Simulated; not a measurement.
# S2Au3Cs, r2SCAN: a self-consistent calculation at fixed positions

Program: an electronic-structure code (development build), plane waves with its own PAW datasets. The cell is strained, with displaced atoms. It was generated, and needn't be a real material.

## Input

Lengths are in Å, energies in eV and positions fractional. Keys for the starting density, mixing and convergence are left out.

```yaml
crystal:
  lattice:
    - [5.934438, -0.098532, 0.071057]
    - [-3.05255, 5.303298, 0.043299]
    - [0.058296, 0.074675, 5.24968]
  atoms:
    - { symbol: S, position: [0.657812, 0.340437, 0.291217] }
    - { symbol: S, position: [0.335565, 0.67214, 0.712794] }
    - { symbol: Au, position: [0.517855, 0.00391, 0.003209] }
    - { symbol: Au, position: [0.97644, 0.478483, 0.0124] }
    - { symbol: Au, position: [0.501571, 0.510876, 0.989434] }
    - { symbol: Cs, position: [0.008831, 0.018088, 0.501346] }
kpoints:
  mp_grid: { grid: [4, 4, 4], shift: [0.0, 0.0, 0.0] }
magnetization:
  spin_polarized: false
scf:
  occupations: { method: tetrahedron }
  lower_state_search: "off"
hamiltonian:
  pseudopotentials: { kind: paw }
  xc: r2scan
basis:
  ecutwfc: 500
```

## Result

- Free energy: -46991.0013 eV per cell, -7831.8335 eV per atom (its zero depends on the PAW datasets)
- Valence electrons: 78
- k-points at the start of the run: 36
- Spin: not polarised

Electrons near each atom are the smooth valence density's integral over a sphere (radii in Å: S 1.32, Au 1.40, Cs 1.40). The spheres may overlap, only waves up to 11 Å⁻¹ are summed, and the values aren't ionic charges.

| Atom | Electrons |
|---|---|
| S 1 | 5.71 |
| S 2 | 5.59 |
| Au 3 | 17.96 |
| Au 4 | 18.13 |
| Au 5 | 18.04 |
| Cs 6 | 6.68 |

Long-wave Fourier components of the smooth valence density, as the integral over the cell of the density times exp(-iG·r), in electrons:

| h k l | d, Å | Re | Im |
|---|---|---|---|
| 0 1 0 | 5.250 | -14.6 | -1.96 |
| 0 0 1 | 5.247 | 39.7 | -0.43 |
| 1 -1 0 | 5.239 | -14.3 | 2.23 |
| 1 0 0 | 5.092 | -15.0 | 3.85 |
| 0 1 1 | 3.768 | -23.1 | -0.60 |
| 1 0 1 | 3.720 | -11.2 | 2.33 |
| 1 -1 1 | 3.719 | -23.1 | 3.63 |
| 1 -1 -1 | 3.696 | -11.1 | -0.21 |
| 0 1 -1 | 3.657 | -10.7 | -0.87 |
| 1 0 -1 | 3.592 | -22.2 | 5.33 |
| 1 -2 0 | 3.059 | -3.59 | -1.16 |
| 1 1 0 | 2.971 | -3.21 | -3.16 |
| 2 -1 0 | 2.965 | -3.80 | -4.32 |
| 1 -2 -1 | 2.659 | -13.9 | -1.14 |

This state isn't known to be the ground state.
